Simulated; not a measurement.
# Si4Rh5Ca2, PBE: a self-consistent calculation at fixed positions

Program: an electronic-structure code (development build), plane waves with its own PAW datasets. The cell is a known structure type with other elements put in, at an estimated volume. It was generated, and needn't be a real material.

## Input

Lengths are in Å, energies in eV and positions fractional. Keys for the starting density, mixing and convergence are left out.

```yaml
crystal:
  lattice:
    - [-5.854797, 0.0, 0.0]
    - [2.927398, 0.0, 6.015643]
    - [2.927398, 5.215166, 0.0]
  atoms:
    - { symbol: Si, position: [0.4695, 0.2598, 0.6792] }
    - { symbol: Si, position: [0.7903, 0.2598, 0.3208] }
    - { symbol: Si, position: [0.5305, 0.7402, 0.3208] }
    - { symbol: Si, position: [0.2097, 0.7402, 0.6792] }
    - { symbol: Rh, position: [0.25, 0.5, 0.5] }
    - { symbol: Rh, position: [0.75, 0.5, 0.5] }
    - { symbol: Rh, position: [0.5, 0.0, 0.0] }
    - { symbol: Ca, position: [0.1424, 0.2848, 0.0] }
    - { symbol: Ca, position: [0.8576, 0.7152, 0.0] }
    - { symbol: Rh, position: [0.0, 0.0, 0.5] }
    - { symbol: Rh, position: [0.5, 0.0, 0.5] }
kpoints:
  mp_grid: { grid: [4, 3, 4], shift: [0.0, 0.5, 0.5] }
magnetization:
  spin_polarized: false
scf:
  occupations: { method: fermi_dirac }
  lower_state_search: "off"
hamiltonian:
  pseudopotentials: { kind: paw }
  xc: pbe
basis:
  ecutwfc: 420
```

## Result

- Free energy: -38199.8021 eV per cell, -3472.7093 eV per atom (its zero depends on the PAW datasets)
- Energy extrapolated to zero smearing: -38199.7123 eV per cell
- Valence electrons: 121
- k-points at the start of the run: 16
- Spin: not polarised

Electrons near each atom are the smooth valence density's integral over a sphere (radii in Å: Si 1.40, Rh 1.40, Ca 1.40). The spheres may overlap, only waves up to 11 Å⁻¹ are summed, and the values aren't ionic charges.

| Atom | Electrons |
|---|---|
| Si 1 | 4.26 |
| Si 2 | 4.26 |
| Si 3 | 4.26 |
| Si 4 | 4.26 |
| Rh 5 | 16.83 |
| Rh 6 | 16.83 |
| Rh 7 | 16.73 |
| Ca 8 | 8.40 |
| Ca 9 | 8.40 |
| Rh 10 | 16.63 |
| Rh 11 | 16.63 |

Long-wave Fourier components of the smooth valence density, as its integral over the cell times exp(-iG·r), in electrons:

| h k l | d, Å | Re | Im |
|---|---|---|---|
| 0 1 0 | 6.016 | 10.8 | 0.00 |
| 0 0 1 | 5.215 | -32.2 | 0.00 |
| 1 0 0 | 4.700 | -8.08 | 0.00 |
| 1 0 -1 | 4.700 | -8.08 | 0.00 |
| 1 -1 0 | 4.700 | -8.08 | 0.00 |
| 1 -1 -1 | 4.700 | -8.08 | 0.00 |
| 0 1 1 | 3.941 | 10.2 | 0.00 |
| 0 1 -1 | 3.941 | 10.2 | 0.00 |
| 1 1 0 | 3.154 | -19.6 | 0.00 |
| 1 1 -1 | 3.154 | -19.6 | 0.00 |
| 1 -2 0 | 3.154 | -19.6 | 0.00 |
| 1 -2 -1 | 3.154 | -19.6 | 0.00 |
| 0 2 0 | 3.008 | 39.2 | 0.00 |
| 2 -1 -1 | 2.927 | -16.8 | 0.00 |

This state isn't known to be the ground state.
